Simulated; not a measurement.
# Rh2Ga2, PBE: a self-consistent calculation at fixed positions

Program: an electronic-structure code (development build), plane waves with its own PAW datasets. The cell is a crystal's, with a point defect. It was generated, and needn't be a real material.

## Input

Lengths are in Å, energies in eV and positions fractional. Keys for the starting density, mixing and convergence are left out.

```yaml
crystal:
  lattice:
    - [5.825272, -0.097079, 0.008647]
    - [-0.048539, 2.876927, 0.013264]
    - [0.004323, 0.013264, 2.921411]
  atoms:
    - { symbol: Rh, position: [0.956489, 0.971547, 0.995477] }
    - { symbol: Ga, position: [0.561934, 0.996971, 0.009913] }
    - { symbol: Ga, position: [0.248101, 0.371147, 0.481144] }
    - { symbol: Rh, position: [0.74748, 0.343934, 0.489599] }
kpoints:
  mp_grid: { grid: [3, 6, 6], shift: [0.0, 0.0, 0.0] }
magnetization:
  spin_polarized: false
scf:
  occupations: { method: fermi_dirac }
  lower_state_search: "off"
hamiltonian:
  pseudopotentials: { kind: paw }
  xc: pbe
basis:
  ecutwfc: 420
```

## Result

- Free energy: -20366.3257 eV per cell, -5091.5814 eV per atom (its zero depends on the PAW datasets)
- Energy extrapolated to zero smearing: -20366.2819 eV per cell
- Valence electrons: 60
- k-points at the start of the run: 56
- Spin: not polarised

Electrons near each atom are the smooth valence density's integral over a sphere (radii in Å: Rh 1.40, Ga 1.40). The spheres may overlap, only waves up to 11 Å⁻¹ are summed, and the values aren't ionic charges.

| Atom | Electrons |
|---|---|
| Rh 1 | 17.25 |
| Ga 2 | 13.78 |
| Ga 3 | 12.34 |
| Rh 4 | 17.85 |

Long-wave Fourier components of the smooth valence density, as the integral over the cell of the density times exp(-iG·r), in electrons:

| h k l | d, Å | Re | Im |
|---|---|---|---|
| 1 0 0 | 5.823 | 3.54 | 11.8 |
| 0 0 1 | 2.921 | 0.05 | -2.02 |
| 2 0 0 | 2.911 | -4.13 | -1.46 |
| 0 1 0 | 2.876 | 7.26 | -13.1 |
| 1 0 1 | 2.615 | 1.22 | 5.33 |
| 1 -1 0 | 2.613 | -0.11 | 4.70 |
| 1 0 -1 | 2.608 | 1.69 | 3.84 |
| 1 1 0 | 2.545 | 2.31 | 7.68 |
| 2 -1 0 | 2.081 | 20.8 | -13.4 |
| 2 0 1 | 2.066 | 24.5 | 0.26 |
| 2 0 -1 | 2.059 | 25.4 | -2.05 |
| 0 1 1 | 2.059 | 21.6 | 12.8 |
| 0 1 -1 | 2.040 | 23.4 | 11.5 |
| 2 1 0 | 2.012 | 18.2 | 10.5 |

This state isn't known to be the ground state.
